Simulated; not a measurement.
# CsAgN3O6, r2SCAN: a self-consistent calculation at fixed positions

Program: an electronic-structure code (development build), plane waves with its own PAW datasets. The cell is a known structure type with other elements put in, at an estimated volume. It was generated, and needn't be a real material.

## Input

Lengths are in Å, energies in eV and positions fractional. Keys for the starting density, mixing and convergence are left out.

```yaml
crystal:
  lattice:
    - [5.362041, 0.0, 0.0]
    - [0.0, 5.362041, 0.0]
    - [0.0, 0.0, 5.362041]
  atoms:
    - { symbol: Cs, position: [0.0, 0.0, 0.0] }
    - { symbol: Ag, position: [0.5, 0.5, 0.5] }
    - { symbol: "N", position: [0.0, 0.5, 0.5] }
    - { symbol: "N", position: [0.5, 0.0, 0.5] }
    - { symbol: "N", position: [0.5, 0.5, 0.0] }
    - { symbol: O, position: [0.0, 0.24, 0.5] }
    - { symbol: O, position: [0.0, 0.76, 0.5] }
    - { symbol: O, position: [0.5, 0.0, 0.24] }
    - { symbol: O, position: [0.5, 0.0, 0.76] }
    - { symbol: O, position: [0.24, 0.5, 0.0] }
    - { symbol: O, position: [0.76, 0.5, 0.0] }
kpoints:
  mp_grid: { grid: [4, 4, 4], shift: [0.5, 0.5, 0.5] }
magnetization:
  spin_polarized: false
scf:
  occupations: { method: methfessel_paxton, width: 0.0119 }
  lower_state_search: "off"
hamiltonian:
  pseudopotentials: { kind: paw }
  xc: r2scan
basis:
  ecutwfc: 500
```

## Result

- Free energy: -17830.2987 eV per cell, -1620.9362 eV per atom (its zero depends on the PAW datasets)
- Energy extrapolated to zero smearing: -17830.2984 eV per cell
- Valence electrons: 79
- k-points at the start of the run: 4
- Spin: not polarised

Electrons near each atom are the smooth valence density's integral over a sphere (radii in Å: Cs 1.40, Ag 1.40, N 1.02, O 0.95). The spheres may overlap, only waves up to 11 Å⁻¹ are summed, and the values aren't ionic charges.

| Atom | Electrons |
|---|---|
| Cs 1 | 6.73 |
| Ag 2 | 17.75 |
| N 3 | 5.11 |
| N 4 | 5.11 |
| N 5 | 5.11 |
| O 6 | 5.58 |
| O 7 | 5.58 |
| O 8 | 5.58 |
| O 9 | 5.58 |
| O 10 | 5.58 |
| O 11 | 5.58 |

Long-wave Fourier components of the smooth valence density, as its integral over the cell times exp(-iG·r), in electrons:

| h k l | d, Å | Re | Im |
|---|---|---|---|
| 0 0 1 | 5.362 | -13.8 | 0.00 |
| 0 1 0 | 5.362 | -13.8 | 0.00 |
| 1 0 0 | 5.362 | -13.8 | 0.00 |
| 0 1 1 | 3.792 | 5.50 | 0.00 |
| 0 1 -1 | 3.792 | 5.50 | 0.00 |
| 1 0 1 | 3.792 | 5.50 | 0.00 |
| 1 0 -1 | 3.792 | 5.50 | 0.00 |
| 1 1 0 | 3.792 | 5.50 | 0.00 |
| 1 -1 0 | 3.792 | 5.50 | 0.00 |
| 1 1 1 | 3.096 | -1.91 | 0.00 |
| 1 1 -1 | 3.096 | -1.91 | 0.00 |
| 1 -1 1 | 3.096 | -1.91 | 0.00 |
| 1 -1 -1 | 3.096 | -1.91 | 0.00 |
| 0 0 2 | 2.681 | 30.0 | 0.00 |

This state isn't known to be the ground state.
